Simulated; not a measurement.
# Nb4Ir4Si4, PBE: a self-consistent calculation at fixed positions

Program: an electronic-structure code (development build), plane waves with its own PAW datasets. The cell is a known structure type with other elements put in, then strained and with its atoms displaced. It was generated, and needn't be a real material.

## Input

Lengths are in Å, energies in eV and positions fractional. Keys for the starting density, mixing and convergence are left out.

```yaml
crystal:
  lattice:
    - [6.410731, -0.014656, 0.011203]
    - [-0.008837, 3.872272, 0.017218]
    - [0.012863, 0.032786, 7.396223]
  atoms:
    - { symbol: Nb, position: [0.979717, 0.248058, 0.69183] }
    - { symbol: Nb, position: [0.543781, 0.785602, 0.230226] }
    - { symbol: Nb, position: [0.462848, 0.238578, 0.835036] }
    - { symbol: Nb, position: [0.002137, 0.727172, 0.279192] }
    - { symbol: Ir, position: [0.332983, 0.270143, 0.439136] }
    - { symbol: Ir, position: [0.160932, 0.756255, 0.955508] }
    - { symbol: Ir, position: [0.863417, 0.287892, 0.063711] }
    - { symbol: Ir, position: [0.655066, 0.780712, 0.54288] }
    - { symbol: Si, position: [0.769784, 0.22325, 0.379531] }
    - { symbol: Si, position: [0.742911, 0.786488, 0.874743] }
    - { symbol: Si, position: [0.221276, 0.261706, 0.121155] }
    - { symbol: Si, position: [0.257914, 0.748123, 0.625103] }
kpoints:
  mp_grid: { grid: [3, 5, 3], shift: [0.5, 0.5, 0.0] }
magnetization:
  spin_polarized: false
scf:
  occupations: { method: fermi_dirac }
  lower_state_search: "off"
hamiltonian:
  pseudopotentials: { kind: paw }
  xc: pbe
basis:
  ecutwfc: 420
```

## Result

- Free energy: -68500.1990 eV per cell, -5708.3499 eV per atom (its zero depends on the PAW datasets)
- Energy extrapolated to zero smearing: -68500.0997 eV per cell
- Valence electrons: 136
- k-points at the start of the run: 23
- Spin: not polarised

Electrons near each atom are the smooth valence density's integral over a sphere (radii in Å: Nb 1.40, Ir 1.40, Si 1.40). The spheres may overlap, only waves up to 11 Å⁻¹ are summed, and the values aren't ionic charges.

| Atom | Electrons |
|---|---|
| Nb 1 | 11.31 |
| Nb 2 | 11.49 |
| Nb 3 | 11.32 |
| Nb 4 | 11.66 |
| Ir 5 | 16.21 |
| Ir 6 | 16.40 |
| Ir 7 | 16.45 |
| Ir 8 | 16.38 |
| Si 9 | 4.37 |
| Si 10 | 3.81 |
| Si 11 | 4.41 |
| Si 12 | 3.92 |

Long-wave Fourier components of the smooth valence density, as the integral over the cell of the density times exp(-iG·r), in electrons:

| h k l | d, Å | Re | Im |
|---|---|---|---|
| 0 0 1 | 7.396 | 0.90 | -5.39 |
| 1 0 0 | 6.411 | 3.14 | -0.26 |
| 1 0 1 | 4.853 | 20.8 | -3.97 |
| 1 0 -1 | 4.836 | 14.5 | -1.79 |
| 0 1 0 | 3.872 | 0.41 | -0.15 |
| 0 0 2 | 3.698 | 11.3 | 2.60 |
| 0 1 1 | 3.443 | 8.24 | 1.18 |
| 0 1 -1 | 3.418 | -12.5 | -3.59 |
| 1 -1 0 | 3.321 | -1.48 | 3.81 |
| 1 1 0 | 3.308 | -8.79 | -0.36 |
| 1 0 2 | 3.208 | 17.4 | -12.3 |
| 2 0 0 | 3.205 | 6.37 | 1.21 |
| 1 0 -2 | 3.198 | -20.1 | 6.53 |
| 1 -1 -1 | 3.036 | -27.3 | -8.74 |

This state isn't known to be the ground state.
